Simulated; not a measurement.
# LaB5, r2SCAN: a self-consistent calculation at fixed positions

Program: an electronic-structure code (development build), plane waves with its own PAW datasets. The cell is a crystal's, with a point defect. It was generated, and needn't be a real material.

## Input

Lengths are in Å, energies in eV and positions fractional. Keys for the starting density, mixing and convergence are left out.

```yaml
crystal:
  lattice:
    - [4.130198, 0.006991, -0.018159]
    - [0.006991, 4.106573, 0.014946]
    - [-0.018159, 0.014946, 4.130885]
  atoms:
    - { symbol: La, position: [0.014169, 0.96686, 0.004167] }
    - { symbol: B, position: [0.495115, 0.512828, 0.244246] }
    - { symbol: B, position: [0.518857, 0.529154, 0.812476] }
    - { symbol: B, position: [0.190766, 0.487466, 0.448359] }
    - { symbol: B, position: [0.478367, 0.187038, 0.493457] }
    - { symbol: B, position: [0.510533, 0.776535, 0.496773] }
kpoints:
  mp_grid: { grid: [4, 5, 4], shift: [0.0, 0.5, 0.0] }
magnetization:
  spin_polarized: false
scf:
  occupations: { method: fermi_dirac }
  lower_state_search: "off"
hamiltonian:
  pseudopotentials: { kind: paw }
  xc: r2scan
basis:
  ecutwfc: 500
```

## Result

- Free energy: -7046.8953 eV per cell, -1174.4825 eV per atom (its zero depends on the PAW datasets)
- Energy extrapolated to zero smearing: -7046.8644 eV per cell
- Valence electrons: 26
- k-points at the start of the run: 42
- Spin: not polarised

Electrons near each atom are the smooth valence density's integral over a sphere (radii in Å: La 1.40, B 1.15). The spheres may overlap, only waves up to 11 Å⁻¹ are summed, and the values aren't ionic charges.

| Atom | Electrons |
|---|---|
| La 1 | 8.19 |
| B 2 | 3.83 |
| B 3 | 3.10 |
| B 4 | 3.30 |
| B 5 | 3.31 |
| B 6 | 3.72 |

Long-wave Fourier components of the smooth valence density, as its integral over the cell times exp(-iG·r), in electrons:

| h k l | d, Å | Re | Im |
|---|---|---|---|
| 0 0 1 | 4.131 | 0.99 | -1.13 |
| 1 0 0 | 4.130 | -1.27 | -2.38 |
| 0 1 0 | 4.106 | 1.10 | 1.83 |
| 1 0 -1 | 2.934 | 6.18 | 1.02 |
| 0 1 1 | 2.923 | 3.45 | 1.39 |
| 1 1 0 | 2.917 | 4.77 | 0.92 |
| 1 0 1 | 2.908 | 4.80 | 0.98 |
| 1 -1 0 | 2.907 | 5.43 | 0.54 |
| 0 1 -1 | 2.902 | 3.68 | 0.35 |
| 1 -1 -1 | 2.390 | 2.98 | -1.44 |
| 1 1 -1 | 2.384 | 3.35 | -0.21 |
| 1 1 1 | 2.382 | 4.43 | -0.43 |
| 1 -1 1 | 2.365 | 3.52 | -1.59 |
| 0 0 2 | 2.065 | 2.07 | 0.76 |

This state isn't known to be the ground state.
